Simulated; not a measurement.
# Cu6Se8P2, a composed functional: a self-consistent calculation at fixed positions

Program: an electronic-structure code (development build), plane waves with its own PAW datasets. The cell is a crystal's, with a point defect. It was generated, and needn't be a real material.

## Input

Lengths are in Å, energies in eV and positions fractional. Keys for the starting density, mixing and convergence are left out.

```yaml
crystal:
  lattice:
    - [7.525845, 0.077875, 0.184271]
    - [0.067767, 6.68609, 0.000719]
    - [0.153991, 0.00069, 6.359631]
  atoms:
    - { symbol: Cu, position: [0.499875, 0.348636, 0.590197] }
    - { symbol: Se, position: [0.997195, 0.645047, 0.100644] }
    - { symbol: Cu, position: [0.247605, 0.814231, 0.577713] }
    - { symbol: Cu, position: [0.259873, 0.176162, 0.073231] }
    - { symbol: Cu, position: [0.751909, 0.820643, 0.56665] }
    - { symbol: Cu, position: [0.741511, 0.169164, 0.075858] }
    - { symbol: Se, position: [0.241383, 0.170814, 0.700639] }
    - { symbol: Se, position: [0.26608, 0.833359, 0.200425] }
    - { symbol: Se, position: [0.756267, 0.170714, 0.694766] }
    - { symbol: Se, position: [0.739664, 0.825764, 0.203841] }
    - { symbol: Cu, position: [0.995746, 0.313806, 0.241607] }
    - { symbol: Se, position: [0.491711, 0.681401, 0.752947] }
    - { symbol: Se, position: [0.004099, 0.616417, 0.697556] }
    - { symbol: Se, position: [0.497924, 0.371452, 0.202557] }
    - { symbol: P, position: [0.00389, 0.323806, 0.575623] }
    - { symbol: P, position: [0.50254, 0.674442, 0.084133] }
kpoints:
  mp_grid: { grid: [3, 3, 3], shift: [0.5, 0.0, 0.0] }
magnetization:
  spin_polarized: false
scf:
  occupations: { method: fermi_dirac, width: 0.0252 }
  lower_state_search: "off"
hamiltonian:
  pseudopotentials: { kind: paw }
  xc:
    exchange: { pbe: { weight: 1.0, kappa: 1.052, mu: 0.2033 } }
    correlation: lyp
basis:
  ecutwfc: 420
```

## Result

- Free energy: -84936.4978 eV per cell, -5308.5311 eV per atom (its zero depends on the PAW datasets)
- Energy extrapolated to zero smearing: -84936.4936 eV per cell
- Valence electrons: 252
- k-points at the start of the run: 14
- Spin: not polarised

Electrons near each atom are the smooth valence density's integral over a sphere (radii in Å: Cu 1.40, Se 1.40, P 1.39). The spheres may overlap, only waves up to 11 Å⁻¹ are summed, and the values aren't ionic charges.

| Atom | Electrons |
|---|---|
| Cu 1 | 18.64 |
| Se 2 | 15.18 |
| Cu 3 | 18.65 |
| Cu 4 | 18.58 |
| Cu 5 | 18.61 |
| Cu 6 | 18.58 |
| Se 7 | 15.25 |
| Se 8 | 15.30 |
| Se 9 | 15.24 |
| Se 10 | 15.30 |
| Cu 11 | 18.76 |
| Se 12 | 15.38 |
| Se 13 | 15.34 |
| Se 14 | 15.32 |
| P 15 | 5.22 |
| P 16 | 5.37 |

Long-wave Fourier components of the smooth valence density, as the integral over the cell of the density times exp(-iG·r), in electrons:

| h k l | d, Å | Re | Im |
|---|---|---|---|
| 1 0 0 | 7.518 | -2.63 | -0.62 |
| 0 1 0 | 6.685 | 2.34 | -6.21 |
| 0 0 1 | 6.354 | -3.71 | -3.25 |
| 1 1 0 | 5.047 | -0.81 | 9.67 |
| 1 0 1 | 4.974 | 11.6 | -15.3 |
| 1 -1 0 | 4.946 | -1.76 | -7.47 |
| 1 0 -1 | 4.740 | 5.52 | 13.3 |
| 0 1 -1 | 4.607 | 14.3 | -19.7 |
| 0 1 1 | 4.604 | -8.33 | -22.0 |
| 1 1 1 | 4.016 | -13.3 | 2.50 |
| 1 -1 1 | 3.966 | -3.72 | 5.20 |
| 1 1 -1 | 3.891 | -3.87 | -10.7 |
| 1 -1 -1 | 3.843 | -11.1 | -0.80 |
| 2 0 0 | 3.759 | -26.3 | 2.78 |

This state isn't known to be the ground state.
